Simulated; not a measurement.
# Nd2Se2, PBE +U: a self-consistent calculation at fixed positions

Program: an electronic-structure code (development build), plane waves with its own PAW datasets. The cell matches entry 9008691 of the Crystallography Open Database, at 0.993 times its volume per atom.

## Input

Lengths are in Å, energies in eV and positions fractional. Keys for the starting density, mixing and convergence are left out.

```yaml
crystal:
  lattice:
    - [0.0, 2.88731958, 2.88731958]
    - [2.88731958, 0.0, 2.88731958]
    - [5.77463915, 5.77463915, 0.0]
  atoms:
    - { symbol: Nd, position: [0.0, 0.0, 0.0], spin: 3.0 }
    - { symbol: Nd, position: [0.0, 0.0, 0.5], spin: 3.0 }
    - { symbol: Se, position: [0.5, 0.5, 0.25], spin: 0.0 }
    - { symbol: Se, position: [0.5, 0.5, 0.75], spin: 0.0 }
kpoints:
  mp_grid: { grid: [5, 5, 3], shift: [0.5, 0.5, 0.0] }
magnetization:
  spin_polarized: true
scf:
  occupations: { method: fermi_dirac }
hamiltonian:
  pseudopotentials: { kind: paw }
  xc: pbe
  hubbard:
    projectors: all-electron-ortho-atomic
    sites: [{ species: Nd, l: f, u_eff: 4.0 }]
basis:
  ecutwfc: 420
```

## Result

- Free energy: -25606.2065 eV per cell, -6401.5516 eV per atom (its zero depends on the PAW datasets)
- Energy extrapolated to zero smearing: -25606.1612 eV per cell
- Valence electrons: 60
- k-points at the start of the run: 38 (the crystal's symmetry wasn't imposed)
- Spin: collinear
- Total spin moment of the cell: about 6.5 μB

Electrons near each atom are the smooth valence density's integral over a sphere (radii in Å: Nd 1.40, Se 1.40). The spheres may overlap, only waves up to 11 Å⁻¹ are summed, and the values aren't ionic charges. The spin moments are the program's own, from other spheres that don't overlap.

| Atom | Electrons | Spin moment, μB |
|---|---|---|
| Nd 1 | 11.57 | 3.11 |
| Nd 2 | 11.57 | 3.11 |
| Se 3 | 15.28 | -0.03 |
| Se 4 | 15.28 | -0.03 |

Long-wave Fourier components of the smooth valence density, as its integral over the cell times exp(-iG·r), in electrons:

| h k l | d, Å | Re | Im |
|---|---|---|---|
| 1 0 0 | 3.334 | -8.52 | 0.00 |
| 0 1 0 | 3.334 | -8.52 | 0.00 |
| 1 1 2 | 3.334 | -8.52 | 0.00 |
| 0 0 2 | 3.334 | -8.53 | 0.00 |
| 1 1 0 | 2.887 | 33.7 | 0.00 |
| 1 0 2 | 2.887 | 33.7 | 0.00 |
| 0 1 2 | 2.887 | 33.7 | 0.00 |
| 2 1 2 | 2.042 | 22.5 | 0.00 |
| 1 -1 0 | 2.042 | 22.5 | 0.00 |
| 1 2 2 | 2.042 | 22.5 | 0.00 |
| 1 0 -2 | 2.042 | 22.5 | 0.00 |
| 0 1 -2 | 2.042 | 22.5 | 0.00 |
| 1 1 4 | 2.042 | 22.5 | 0.00 |
| 2 2 2 | 1.741 | -9.18 | 0.00 |

This state isn't known to be the ground state. An open f shell has many self-consistent states, and a run often ends in a higher one.
